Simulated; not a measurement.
# Te6Rb2Hf2Ag2, a composed functional: a self-consistent calculation at fixed positions

Program: an electronic-structure code (development build), plane waves with its own PAW datasets. The cell is a known structure type with other elements put in, at an estimated volume, with no exact symmetry. It was generated, and needn't be a real material.

## Input

Lengths are in Å, energies in eV and positions fractional. Keys for the starting density, mixing and convergence are left out.

```yaml
crystal:
  lattice:
    - [8.73490454, -0.02556651, 0.03555725]
    - [-0.01198213, 4.06703482, 0.01858523]
    - [-3.82446545, 0.05589502, 9.70644689]
  atoms:
    - { symbol: Te, position: [0.093121, 0.762763, 0.858975] }
    - { symbol: Te, position: [0.900914, 0.267574, 0.135302] }
    - { symbol: Rb, position: [0.746456, 0.249389, 0.712664] }
    - { symbol: Rb, position: [0.248576, 0.743382, 0.294859] }
    - { symbol: Te, position: [0.455577, 0.259359, 0.131511] }
    - { symbol: Te, position: [0.538635, 0.739966, 0.874866] }
    - { symbol: Hf, position: [0.706074, 0.7916, 0.164066] }
    - { symbol: Hf, position: [0.303308, 0.239682, 0.833426] }
    - { symbol: Te, position: [0.72296, 0.718461, 0.424979] }
    - { symbol: Te, position: [0.266091, 0.243515, 0.555403] }
    - { symbol: Ag, position: [0.066951, 0.757303, 0.61032] }
    - { symbol: Ag, position: [0.917783, 0.257765, 0.386085] }
kpoints:
  mp_grid: { grid: [3, 5, 2], shift: [0.5, 0.5, 0.5] }
magnetization:
  spin_polarized: false
scf:
  occupations: { method: fermi_dirac }
  lower_state_search: "off"
hamiltonian:
  pseudopotentials: { kind: paw }
  xc: { exchange: b88, correlation: pbe }
basis:
  ecutwfc: 420
```

## Result

- Free energy: -95306.7038 eV per cell, -7942.2253 eV per atom (its zero depends on the PAW datasets)
- Energy extrapolated to zero smearing: -95306.6991 eV per cell
- Valence electrons: 204
- k-points at the start of the run: 15
- Spin: not polarised

Electrons near each atom are the smooth valence density's integral over a sphere (radii in Å: Te 1.40, Rb 1.40, Hf 1.40, Ag 1.40). The spheres may overlap, only waves up to 11 Å⁻¹ are summed, and the values aren't ionic charges.

| Atom | Electrons |
|---|---|
| Te 1 | 14.34 |
| Te 2 | 14.37 |
| Rb 3 | 7.49 |
| Rb 4 | 7.51 |
| Te 5 | 14.28 |
| Te 6 | 14.34 |
| Hf 7 | 24.08 |
| Hf 8 | 23.99 |
| Te 9 | 14.28 |
| Te 10 | 14.24 |
| Ag 11 | 18.19 |
| Ag 12 | 18.23 |

Long-wave Fourier components of the smooth valence density, as its integral over the cell times exp(-iG·r), in electrons:

| h k l | d, Å | Re | Im |
|---|---|---|---|
| 0 0 1 | 9.722 | 6.04 | -1.80 |
| 1 0 0 | 8.140 | 8.86 | 1.73 |
| 1 0 -1 | 7.784 | -85.6 | 0.75 |
| 1 0 1 | 5.357 | 20.8 | 1.05 |
| 1 0 -2 | 5.059 | -11.4 | 0.72 |
| 0 0 2 | 4.861 | -15.0 | 2.32 |
| 2 0 -1 | 4.360 | -5.47 | -2.38 |
| 2 0 0 | 4.070 | -20.8 | 2.83 |
| 0 1 0 | 4.067 | 2.76 | -0.82 |
| 2 0 -2 | 3.892 | 17.3 | 0.08 |
| 0 1 1 | 3.764 | 4.14 | 0.88 |
| 0 1 -1 | 3.740 | 3.23 | -0.34 |
| 1 -1 0 | 3.641 | 27.5 | -1.95 |
| 1 1 0 | 3.635 | -28.3 | 1.02 |

This state isn't known to be the ground state.
